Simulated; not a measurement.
# H4I6O2K2, PBE: a self-consistent calculation at fixed positions

Program: an electronic-structure code (development build), plane waves with its own PAW datasets. The cell is a slab in vacuum. It was generated, and needn't be a real material.

## Input

Lengths are in Å, energies in eV and positions fractional. Keys for the starting density, mixing and convergence are left out.

```yaml
crystal:
  lattice:
    - [8.513106, 0.0, 0.0]
    - [0.154844, 4.556836, 0.0]
    - [0.0, 0.0, 25.24175412]
  atoms:
    - { symbol: H, position: [0.362231, 0.368392, 0.56588547] }
    - { symbol: H, position: [0.878811, 0.874611, 0.33674363] }
    - { symbol: H, position: [0.335483, 0.385595, 0.51113796] }
    - { symbol: H, position: [0.841858, 0.877152, 0.39630742] }
    - { symbol: I, position: [0.998645, 0.3987, 0.66325637] }
    - { symbol: I, position: [0.500133, 0.877999, 0.63911791] }
    - { symbol: O, position: [0.301691, 0.399601, 0.5438784] }
    - { symbol: O, position: [0.806333, 0.879908, 0.36310837] }
    - { symbol: I, position: [0.403263, 0.915737, 0.43238464] }
    - { symbol: I, position: [0.906828, 0.406191, 0.46905841] }
    - { symbol: K, position: [0.135294, 0.900802, 0.55719475] }
    - { symbol: K, position: [0.622643, 0.388725, 0.34667225] }
    - { symbol: I, position: [0.191044, 0.156768, 0.35313231] }
    - { symbol: I, position: [0.710949, 0.675524, 0.55480331] }
kpoints:
  mp_grid: { grid: [2, 4, 1], shift: [0.0, 0.5, 0.0] }
magnetization:
  spin_polarized: false
scf:
  occupations: { method: methfessel_paxton, width: 0.0332 }
  lower_state_search: "off"
hamiltonian:
  pseudopotentials: { kind: paw }
  xc: pbe
efield:
  axis: 3
  dipole_correction: true
  amplitude: -0.052
basis:
  ecutwfc: 420
```

## Result

- Free energy: -49353.9510 eV per cell, -3525.2822 eV per atom (its zero depends on the PAW datasets)
- Energy extrapolated to zero smearing: -49353.9518 eV per cell
- Valence electrons: 136
- k-points at the start of the run: 4
- Spin: not polarised

Electrons near each atom are the smooth valence density's integral over a sphere (radii in Å: H 0.66, I 1.40, O 0.95, K 1.40). The spheres may overlap, only waves up to 11 Å⁻¹ are summed, and the values aren't ionic charges.

| Atom | Electrons |
|---|---|
| H 1 | 1.75 |
| H 2 | 1.22 |
| H 3 | 1.32 |
| H 4 | 1.26 |
| I 5 | 14.98 |
| I 6 | 15.01 |
| O 7 | 6.29 |
| O 8 | 6.13 |
| I 9 | 15.04 |
| I 10 | 15.09 |
| K 11 | 7.82 |
| K 12 | 7.80 |
| I 13 | 15.05 |
| I 14 | 14.93 |

Long-wave Fourier components of the smooth valence density, as its integral over the cell times exp(-iG·r), in electrons:

| h k l | d, Å | Re | Im |
|---|---|---|---|
| 0 0 1 | 25.242 | -104 | 1.48 |
| 0 0 2 | 12.621 | 32.8 | -0.69 |
| 1 0 0 | 8.508 | 2.09 | -0.35 |
| 0 0 3 | 8.414 | 23.4 | -0.92 |
| 1 0 1 | 8.062 | -5.55 | 0.63 |
| 1 0 -1 | 8.062 | 5.43 | -2.97 |
| 1 0 2 | 7.055 | 5.40 | 4.76 |
| 1 0 -2 | 7.055 | -9.98 | 4.11 |
| 0 0 4 | 6.310 | -31.8 | -0.13 |
| 1 0 3 | 5.983 | -7.31 | -11.1 |
| 1 0 -3 | 5.983 | 4.80 | -2.59 |
| 1 0 4 | 5.069 | 13.3 | 11.0 |
| 1 0 -4 | 5.069 | 8.02 | 2.74 |
| 0 0 5 | 5.048 | 4.13 | 4.42 |

This state isn't known to be the ground state.
